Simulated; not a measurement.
# Zn6Sb2, PBE: a self-consistent calculation at fixed positions

Program: an electronic-structure code (development build), plane waves with its own PAW datasets. The cell is a known structure type with other elements put in, then strained and with its atoms displaced. It was generated, and needn't be a real material.

## Input

Lengths are in Å, energies in eV and positions fractional. Keys for the starting density, mixing and convergence are left out.

```yaml
crystal:
  lattice:
    - [4.995923, 0.087139, 0.145401]
    - [0.087139, 5.018259, -0.17118]
    - [0.145401, -0.17118, 4.957643]
  atoms:
    - { symbol: Zn, position: [0.245165, 0.941897, 0.482417] }
    - { symbol: Zn, position: [0.503075, 0.724987, 0.950903] }
    - { symbol: Zn, position: [0.719487, 0.036947, 0.487632] }
    - { symbol: Zn, position: [0.539827, 0.269124, 0.002166] }
    - { symbol: Zn, position: [0.987494, 0.502693, 0.763531] }
    - { symbol: Zn, position: [0.997142, 0.48142, 0.225825] }
    - { symbol: Sb, position: [0.050754, 0.056816, 0.037978] }
    - { symbol: Sb, position: [0.526171, 0.445921, 0.454796] }
kpoints:
  mp_grid: { grid: [4, 4, 4], shift: [0.0, 0.0, 0.5] }
magnetization:
  spin_polarized: false
scf:
  occupations: { method: fermi_dirac }
  lower_state_search: "off"
hamiltonian:
  pseudopotentials: { kind: paw }
  xc: pbe
basis:
  ecutwfc: 420
```

## Result

- Free energy: -32877.1947 eV per cell, -4109.6493 eV per atom (its zero depends on the PAW datasets)
- Energy extrapolated to zero smearing: -32877.1446 eV per cell
- Valence electrons: 102
- k-points at the start of the run: 32
- Spin: not polarised

Electrons near each atom are the smooth valence density's integral over a sphere (radii in Å: Zn 1.40, Sb 1.40). The spheres may overlap, only waves up to 11 Å⁻¹ are summed, and the values aren't ionic charges.

| Atom | Electrons |
|---|---|
| Zn 1 | 11.44 |
| Zn 2 | 11.41 |
| Zn 3 | 11.65 |
| Zn 4 | 11.70 |
| Zn 5 | 11.43 |
| Zn 6 | 11.81 |
| Sb 7 | 13.48 |
| Sb 8 | 13.49 |

Long-wave Fourier components of the smooth valence density, as its integral over the cell times exp(-iG·r), in electrons:

| h k l | d, Å | Re | Im |
|---|---|---|---|
| 0 1 0 | 5.007 | -3.81 | -8.00 |
| 1 0 0 | 4.987 | -1.80 | 1.77 |
| 0 0 1 | 4.942 | 2.20 | -5.08 |
| 0 1 -1 | 3.647 | 2.01 | -0.20 |
| 1 0 1 | 3.621 | 3.76 | -4.01 |
| 1 1 0 | 3.602 | 8.09 | -6.24 |
| 1 -1 0 | 3.468 | -5.79 | -4.75 |
| 1 0 -1 | 3.409 | 5.74 | 0.04 |
| 0 1 1 | 3.400 | -9.46 | -3.64 |
| 1 -1 1 | 2.968 | 3.30 | 1.02 |
| 1 1 -1 | 2.921 | -3.94 | -3.50 |
| 1 1 1 | 2.901 | -2.05 | -11.8 |
| 1 -1 -1 | 2.725 | 7.65 | 6.97 |
| 0 2 0 | 2.503 | 24.3 | 2.42 |

This state isn't known to be the ground state.
